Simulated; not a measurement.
# CrBr2Ag, PBEsol with spin-orbit coupling: a self-consistent calculation at fixed positions

Program: an electronic-structure code (development build), plane waves with its own PAW datasets. The cell is a known structure type with other elements put in, then strained and with its atoms displaced. It was generated, and needn't be a real material.

## Input

Lengths are in Å, energies in eV and positions fractional. Keys for the starting density, mixing and convergence are left out.

```yaml
crystal:
  lattice:
    - [3.697648, -0.076842, 0.047412]
    - [-1.915371, 3.265897, 0.003466]
    - [0.142366, -2.086793, 7.706669]
  atoms:
    - { symbol: Cr, position: [0.491774, 0.00956, 0.503865], spin: 3, spin_axis: [0.01783, -0.26132, 0.96509] }
    - { symbol: Br, position: [0.137059, 0.264052, 0.363879] }
    - { symbol: Br, position: [0.892622, 0.77221, 0.632366] }
    - { symbol: Ag, position: [0.079224, 0.082347, 0.014531] }
kpoints:
  mp_grid: { grid: [6, 6, 3], shift: [0.0, 0.5, 0.5] }
magnetization:
  noncollinear: true
  spin_orbit: true
scf:
  occupations: { method: fermi_dirac }
hamiltonian:
  pseudopotentials: { kind: paw_fr }
  xc: pbesol
basis:
  ecutwfc: 420
```

## Result

- Free energy: -16345.6467 eV per cell, -4086.4117 eV per atom (its zero depends on the PAW datasets)
- Energy extrapolated to zero smearing: -16345.5832 eV per cell
- Valence electrons: 47
- k-points at the start of the run: 108
- Spin: spinor wavefunctions
- Total spin moment of the cell: about (0.8, -2.2, 0.3) μB

Electrons near each atom are the smooth valence density's integral over a sphere (radii in Å: Cr 1.40, Br 1.40, Ag 1.40). The spheres may overlap, only waves up to 11 Å⁻¹ are summed, and the values aren't ionic charges. The spin moments are the program's own, under a smooth weight round each atom that overlaps its neighbours', so an atom can show some of a neighbour's spin and they needn't add up to the total.

| Atom | Electrons | Spin moment (x, y, z), μB |
|---|---|---|
| Cr 1 | 13.94 | 0.69, -1.82, 0.22 |
| Br 2 | 6.37 | 0.02, -0.05, 0.01 |
| Br 3 | 6.42 | 0.03, -0.07, 0.01 |
| Ag 4 | 17.84 | 0.00, -0.01, 0.00 |

Long-wave Fourier components of the smooth valence density, as its integral over the cell times exp(-iG·r), in electrons:

| h k l | d, Å | Re | Im |
|---|---|---|---|
| 0 0 1 | 7.722 | -3.37 | -1.39 |
| 0 0 2 | 3.861 | 24.4 | -3.22 |
| 1 -1 0 | 3.227 | 7.99 | -0.76 |
| 0 1 -1 | 3.187 | 6.71 | -5.67 |
| 1 -1 1 | 3.154 | 23.0 | -0.06 |
| 1 0 0 | 3.134 | 6.10 | -7.13 |
| 0 1 0 | 3.121 | 21.1 | -7.00 |
| 1 0 -1 | 3.016 | 21.3 | -4.30 |
| 1 -1 -1 | 2.827 | 15.9 | 2.54 |
| 1 0 1 | 2.803 | 14.1 | -5.99 |
| 0 1 -2 | 2.797 | 15.4 | -3.34 |
| 1 -1 2 | 2.687 | -0.78 | -2.61 |
| 0 1 1 | 2.669 | -2.57 | -5.53 |
| 0 0 3 | 2.574 | 5.50 | -2.30 |

This state isn't known to be the ground state.
